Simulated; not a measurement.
# In2Fe2F6, r2SCAN: a self-consistent calculation at fixed positions

Program: an electronic-structure code (development build), plane waves with its own PAW datasets. The cell is a known structure type with other elements put in, then strained and with its atoms displaced. It was generated, and needn't be a real material.

## Input

Lengths are in Å, energies in eV and positions fractional. Keys for the starting density, mixing and convergence are left out.

```yaml
crystal:
  lattice:
    - [3.574786, -0.056692, 0.059894]
    - [-1.83649, 3.06455, -0.00888]
    - [0.219179, 0.08902, 12.653348]
  atoms:
    - { symbol: In, position: [0.997313, 0.008546, 0.001062] }
    - { symbol: In, position: [0.007541, 0.995457, 0.496277] }
    - { symbol: Fe, position: [0.65942, 0.351619, 0.250297] }
    - { symbol: Fe, position: [0.317848, 0.643898, 0.752046] }
    - { symbol: F, position: [0.680662, 0.35593, 0.080264] }
    - { symbol: F, position: [0.32973, 0.682718, 0.584258] }
    - { symbol: F, position: [0.698657, 0.34537, 0.409212] }
    - { symbol: F, position: [0.362941, 0.675763, 0.917647] }
    - { symbol: F, position: [0.984495, 0.005492, 0.248998] }
    - { symbol: F, position: [0.988745, 0.970011, 0.75074] }
kpoints:
  mp_grid: { grid: [6, 6, 2], shift: [0.5, 0.0, 0.5] }
magnetization:
  spin_polarized: false
scf:
  occupations: { method: fermi_dirac }
  lower_state_search: "off"
hamiltonian:
  pseudopotentials: { kind: paw }
  xc: r2scan
basis:
  ecutwfc: 500
```

## Result

- Free energy: -25048.7394 eV per cell, -2504.8739 eV per atom (its zero depends on the PAW datasets)
- Energy extrapolated to zero smearing: -25048.5911 eV per cell
- Valence electrons: 100
- k-points at the start of the run: 36
- Spin: not polarised

Electrons near each atom are the smooth valence density's integral over a sphere (radii in Å: In 1.40, Fe 1.40, F 0.96). The spheres may overlap, only waves up to 11 Å⁻¹ are summed, and the values aren't ionic charges.

| Atom | Electrons |
|---|---|
| In 1 | 11.41 |
| In 2 | 11.37 |
| Fe 3 | 15.52 |
| Fe 4 | 15.44 |
| F 5 | 6.75 |
| F 6 | 6.74 |
| F 7 | 6.75 |
| F 8 | 6.75 |
| F 9 | 6.74 |
| F 10 | 6.74 |

Long-wave Fourier components of the smooth valence density, as its integral over the cell times exp(-iG·r), in electrons:

| h k l | d, Å | Re | Im |
|---|---|---|---|
| 0 0 1 | 12.647 | 0.51 | -0.54 |
| 0 0 2 | 6.323 | -7.24 | 1.11 |
| 0 0 3 | 4.216 | 0.82 | -0.76 |
| 0 0 4 | 3.162 | 38.7 | -0.81 |
| 1 -1 0 | 3.123 | 5.77 | -0.31 |
| 1 -1 1 | 3.048 | -27.5 | 0.10 |
| 1 0 0 | 3.036 | 4.98 | 1.09 |
| 0 1 0 | 3.035 | 0.95 | 1.48 |
| 1 -1 -1 | 3.016 | 30.6 | 2.42 |
| 1 0 1 | 2.977 | 28.3 | 1.01 |
| 0 1 1 | 2.961 | -29.2 | -0.10 |
| 0 1 -1 | 2.941 | 27.9 | -0.88 |
| 1 0 -1 | 2.928 | -30.8 | 0.64 |
| 1 -1 2 | 2.825 | 6.72 | 0.93 |

This state isn't known to be the ground state.
